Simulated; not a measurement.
# Mg4Se3S, PBE: a self-consistent calculation at fixed positions

Program: an electronic-structure code (development build), plane waves with its own PAW datasets. The cell is a crystal's, with a point defect. It was generated, and needn't be a real material.

## Input

Lengths are in Å, energies in eV and positions fractional. Keys for the starting density, mixing and convergence are left out.

```yaml
crystal:
  lattice:
    - [-5.396536, -0.019986, -0.014236]
    - [0.014236, 0.049004, 5.418539]
    - [-2.671164, 5.457311, 2.751156]
  atoms:
    - { symbol: Mg, position: [0.02607, 0.008617, 0.980492] }
    - { symbol: Mg, position: [0.47818, 0.509482, 0.990634] }
    - { symbol: Mg, position: [0.249772, 0.748789, 0.485472] }
    - { symbol: Mg, position: [0.762526, 0.231015, 0.501047] }
    - { symbol: Se, position: [0.239289, 0.259485, 0.494225] }
    - { symbol: Se, position: [0.749715, 0.725167, 0.513461] }
    - { symbol: Se, position: [0.015717, 0.503238, 0.99099] }
    - { symbol: S, position: [0.468419, 0.991017, 0.00023] }
kpoints:
  mp_grid: { grid: [4, 4, 4], shift: [0.0, 0.0, 0.0] }
magnetization:
  spin_polarized: false
scf:
  occupations: { method: cold, width: 0.1333 }
  lower_state_search: "off"
hamiltonian:
  pseudopotentials: { kind: paw }
  xc: pbe
basis:
  ecutwfc: 420
```

## Result

- Free energy: -25014.4036 eV per cell, -3126.8005 eV per atom (its zero depends on the PAW datasets)
- Energy extrapolated to zero smearing: -25014.4036 eV per cell
- Valence electrons: 94
- k-points at the start of the run: 36
- Spin: not polarised

Electrons near each atom are the smooth valence density's integral over a sphere (radii in Å: Mg 1.40, Se 1.40, S 1.32). The spheres may overlap, only waves up to 11 Å⁻¹ are summed, and the values aren't ionic charges.

| Atom | Electrons |
|---|---|
| Mg 1 | 8.93 |
| Mg 2 | 8.98 |
| Mg 3 | 8.95 |
| Mg 4 | 8.92 |
| Se 5 | 15.24 |
| Se 6 | 15.22 |
| Se 7 | 15.22 |
| S 8 | 5.41 |

Long-wave Fourier components of the smooth valence density, as its integral over the cell times exp(-iG·r), in electrons:

| h k l | d, Å | Re | Im |
|---|---|---|---|
| 0 0 1 | 5.442 | -9.34 | 2.32 |
| 0 1 1 | 4.885 | -8.04 | 0.35 |
| 1 0 0 | 4.849 | 10.8 | -4.80 |
| 1 0 1 | 4.821 | 5.35 | -3.51 |
| 0 1 0 | 4.816 | -11.2 | 0.51 |
| 1 -1 0 | 3.833 | 8.58 | 2.38 |
| 1 1 1 | 3.813 | 8.83 | 0.57 |
| 1 -1 -1 | 3.161 | -8.37 | -1.93 |
| 1 1 2 | 3.134 | -8.15 | 1.74 |
| 1 1 0 | 3.112 | -7.77 | -1.93 |
| 1 -1 1 | 3.108 | -7.78 | 1.74 |
| 0 1 2 | 3.040 | -8.67 | -0.02 |
| 1 0 -1 | 3.021 | 8.63 | -4.83 |
| 1 0 2 | 3.001 | 13.8 | -1.59 |

This state isn't known to be the ground state.
